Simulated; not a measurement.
# Pd2Ca4, a composed functional: a self-consistent calculation at fixed positions

Program: an electronic-structure code (development build), plane waves with its own PAW datasets. The cell is a known structure type with other elements put in, at an estimated volume. It was generated, and needn't be a real material.

## Input

Lengths are in Å, energies in eV and positions fractional. Keys for the starting density, mixing and convergence are left out.

```yaml
crystal:
  lattice:
    - [5.81239036, 0.0, 0.0]
    - [0.0, 5.81239036, 0.0]
    - [0.0, 0.0, 4.07516223]
  atoms:
    - { symbol: Pd, position: [0.0, 0.0, 0.0] }
    - { symbol: Pd, position: [0.5, 0.5, 0.5] }
    - { symbol: Ca, position: [0.3077, 0.3077, 0.0] }
    - { symbol: Ca, position: [0.1923, 0.8077, 0.5] }
    - { symbol: Ca, position: [0.6923, 0.6923, 0.0] }
    - { symbol: Ca, position: [0.8077, 0.1923, 0.5] }
kpoints:
  mp_grid: { grid: [3, 3, 5], shift: [0.0, 0.0, 0.5] }
magnetization:
  spin_polarized: false
scf:
  occupations: { method: fermi_dirac }
  lower_state_search: "off"
hamiltonian:
  pseudopotentials: { kind: paw }
  xc:
    exchange: { pbe: { weight: 1.0, kappa: 0.62, mu: 0.1309 } }
    correlation: lyp
basis:
  ecutwfc: 420
```

## Result

- Free energy: -20969.4114 eV per cell, -3494.9019 eV per atom (its zero depends on the PAW datasets)
- Energy extrapolated to zero smearing: -20969.3739 eV per cell
- Valence electrons: 76
- k-points at the start of the run: 9
- Spin: not polarised

Electrons near each atom are the smooth valence density's integral over a sphere (radii in Å: Pd 1.40, Ca 1.40). The spheres may overlap, only waves up to 11 Å⁻¹ are summed, and the values aren't ionic charges.

| Atom | Electrons |
|---|---|
| Pd 1 | 17.66 |
| Pd 2 | 17.66 |
| Ca 3 | 8.81 |
| Ca 4 | 8.81 |
| Ca 5 | 8.81 |
| Ca 6 | 8.81 |

Long-wave Fourier components of the smooth valence density, as its integral over the cell times exp(-iG·r), in electrons:

| h k l | d, Å | Re | Im |
|---|---|---|---|
| 1 1 0 | 4.110 | 32.0 | 0.00 |
| 1 -1 0 | 4.110 | 32.0 | 0.00 |
| 0 1 1 | 3.337 | 16.7 | 0.00 |
| 0 1 -1 | 3.337 | 16.7 | 0.00 |
| 1 0 1 | 3.337 | 16.7 | 0.00 |
| 1 0 -1 | 3.337 | 16.7 | 0.00 |
| 0 2 0 | 2.906 | 6.25 | 0.00 |
| 2 0 0 | 2.906 | 6.25 | 0.00 |
| 1 1 1 | 2.894 | -19.0 | 0.00 |
| 1 1 -1 | 2.894 | -19.0 | 0.00 |
| 1 -1 1 | 2.894 | 19.0 | 0.00 |
| 1 -1 -1 | 2.894 | 19.0 | 0.00 |
| 1 2 0 | 2.599 | 12.3 | 0.00 |
| 1 -2 0 | 2.599 | -12.3 | 0.00 |

This state isn't known to be the ground state.
